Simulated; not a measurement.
# CdAg2O6, r2SCAN: a self-consistent calculation at fixed positions

Program: an electronic-structure code (development build), plane waves with its own PAW datasets. The cell is a known structure type with other elements put in, at an estimated volume, with no exact symmetry. It was generated, and needn't be a real material.

## Input

Lengths are in Å, energies in eV and positions fractional. Keys for the starting density, mixing and convergence are left out.

```yaml
crystal:
  lattice:
    - [4.84311605, 0.00616885, -0.0103132]
    - [-2.41621567, 4.16396786, -0.00292052]
    - [-0.01039664, -0.00940227, 4.90865681]
  atoms:
    - { symbol: Cd, position: [0.002051, 0.002962, 0.999905] }
    - { symbol: Ag, position: [0.328456, 0.663032, 0.486974] }
    - { symbol: Ag, position: [0.662101, 0.330303, 0.503812] }
    - { symbol: O, position: [0.623262, 0.001337, 0.291481] }
    - { symbol: O, position: [0.006686, 0.626682, 0.299202] }
    - { symbol: O, position: [0.37612, 0.378977, 0.298966] }
    - { symbol: O, position: [0.000527, 0.3783, 0.711417] }
    - { symbol: O, position: [0.373357, 0.001642, 0.713039] }
    - { symbol: O, position: [0.620936, 0.6175, 0.714539] }
kpoints:
  mp_grid: { grid: [4, 4, 4], shift: [0.0, 0.0, 0.5] }
magnetization:
  spin_polarized: false
scf:
  occupations: { method: gaussian, width: 0.0882 }
  lower_state_search: "off"
hamiltonian:
  pseudopotentials: { kind: paw }
  xc: r2scan
basis:
  ecutwfc: 500
```

## Result

- Free energy: -26867.5000 eV per cell, -2985.2778 eV per atom (its zero depends on the PAW datasets)
- Energy extrapolated to zero smearing: -26867.5000 eV per cell
- Valence electrons: 94
- k-points at the start of the run: 32
- Spin: not polarised

Electrons near each atom are the smooth valence density's integral over a sphere (radii in Å: Cd 1.40, Ag 1.40, O 0.95). The spheres may overlap, only waves up to 11 Å⁻¹ are summed, and the values aren't ionic charges.

| Atom | Electrons |
|---|---|
| Cd 1 | 18.57 |
| Ag 2 | 20.57 |
| Ag 3 | 20.46 |
| O 4 | 5.83 |
| O 5 | 5.88 |
| O 6 | 5.89 |
| O 7 | 5.79 |
| O 8 | 5.78 |
| O 9 | 5.79 |

Long-wave Fourier components of the smooth valence density, as its integral over the cell times exp(-iG·r), in electrons:

| h k l | d, Å | Re | Im |
|---|---|---|---|
| 0 0 1 | 4.909 | -23.0 | -0.62 |
| 1 0 0 | 4.192 | -3.25 | -1.01 |
| 1 -1 0 | 4.183 | -3.30 | -0.15 |
| 0 1 0 | 4.167 | -3.48 | -0.67 |
| 1 0 -1 | 3.197 | 28.7 | 0.08 |
| 1 -1 -1 | 3.186 | 26.1 | -0.23 |
| 0 1 -1 | 3.183 | 26.6 | -0.03 |
| 1 -1 1 | 3.181 | 29.1 | 0.94 |
| 1 0 1 | 3.179 | 26.2 | 0.76 |
| 0 1 1 | 3.171 | 29.2 | 0.23 |
| 0 0 2 | 2.454 | 12.5 | 2.38 |
| 2 -1 0 | 2.421 | 21.1 | 0.78 |
| 1 1 0 | 2.412 | 21.7 | 0.92 |
| 1 -2 0 | 2.407 | 21.1 | -0.01 |

This state isn't known to be the ground state.
